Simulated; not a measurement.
# Mn5NiMo2N8, PBE: a self-consistent calculation at fixed positions

Program: an electronic-structure code (development build), plane waves with its own PAW datasets. The cell is a crystal's, with a point defect. It was generated, and needn't be a real material.

## Input

Lengths are in Å, energies in eV and positions fractional. Keys for the starting density, mixing and convergence are left out.

```yaml
crystal:
  lattice:
    - [6.386446, -0.017264, 0.126869]
    - [-0.014955, 5.501961, 0.009144]
    - [0.102895, 0.008561, 5.161007]
  atoms:
    - { symbol: Mn, position: [0.2575, 0.857683, 0.654567] }
    - { symbol: Mn, position: [0.255563, 0.144172, 0.150342] }
    - { symbol: Ni, position: [0.746877, 0.849377, 0.647997] }
    - { symbol: Mn, position: [0.745487, 0.150321, 0.161255] }
    - { symbol: Mn, position: [0.002938, 0.316237, 0.67147] }
    - { symbol: Mn, position: [0.509329, 0.678872, 0.177516] }
    - { symbol: Mo, position: [0.994473, 0.675074, 0.150062] }
    - { symbol: Mo, position: [0.493588, 0.323741, 0.663046] }
    - { symbol: "N", position: [0.751044, 0.844244, 0.034045] }
    - { symbol: "N", position: [0.740634, 0.158484, 0.511588] }
    - { symbol: "N", position: [0.246429, 0.850596, 0.025362] }
    - { symbol: "N", position: [0.259475, 0.158728, 0.523599] }
    - { symbol: "N", position: [0.993423, 0.306026, 0.104418] }
    - { symbol: "N", position: [0.504763, 0.70697, 0.605147] }
    - { symbol: "N", position: [0.010278, 0.6841, 0.578886] }
    - { symbol: "N", position: [0.497062, 0.31674, 0.094191] }
kpoints:
  mp_grid: { grid: [3, 3, 4], shift: [0.5, 0.5, 0.0] }
magnetization:
  spin_polarized: false
scf:
  occupations: { method: fermi_dirac }
  lower_state_search: "off"
hamiltonian:
  pseudopotentials: { kind: paw }
  xc: pbe
basis:
  ecutwfc: 420
```

## Result

- Free energy: -38316.3763 eV per cell, -2394.7735 eV per atom (its zero depends on the PAW datasets)
- Energy extrapolated to zero smearing: -38316.0542 eV per cell
- Valence electrons: 161
- k-points at the start of the run: 19
- Spin: not polarised

Electrons near each atom are the smooth valence density's integral over a sphere (radii in Å: Mn 1.40, Ni 1.38, Mo 1.40, N 1.02). The spheres may overlap, only waves up to 11 Å⁻¹ are summed, and the values aren't ionic charges.

| Atom | Electrons |
|---|---|
| Mn 1 | 15.91 |
| Mn 2 | 15.90 |
| Ni 3 | 18.65 |
| Mn 4 | 16.05 |
| Mn 5 | 14.61 |
| Mn 6 | 14.76 |
| Mo 7 | 13.02 |
| Mo 8 | 13.00 |
| N 9 | 5.09 |
| N 10 | 5.07 |
| N 11 | 5.12 |
| N 12 | 5.15 |
| N 13 | 4.96 |
| N 14 | 5.02 |
| N 15 | 4.83 |
| N 16 | 4.96 |

Long-wave Fourier components of the smooth valence density, as its integral over the cell times exp(-iG·r), in electrons:

| h k l | d, Å | Re | Im |
|---|---|---|---|
| 1 0 0 | 6.383 | -2.23 | 3.55 |
| 0 1 0 | 5.502 | 16.0 | 2.18 |
| 0 0 1 | 5.158 | -2.49 | 1.35 |
| 1 -1 0 | 4.179 | 2.85 | 4.87 |
| 1 1 0 | 4.156 | -5.34 | -3.49 |
| 1 0 1 | 4.092 | 0.34 | 2.11 |
| 1 0 -1 | 3.936 | -0.36 | -6.31 |
| 0 1 1 | 3.769 | -8.00 | -1.50 |
| 0 1 -1 | 3.756 | 4.50 | -4.56 |
| 1 -1 1 | 3.285 | -2.54 | -3.07 |
| 1 1 1 | 3.282 | 2.02 | -5.59 |
| 1 -1 -1 | 3.210 | 1.98 | -3.60 |
| 1 1 -1 | 3.192 | 3.03 | 3.60 |
| 2 0 0 | 3.191 | -8.45 | -0.18 |

This state isn't known to be the ground state.
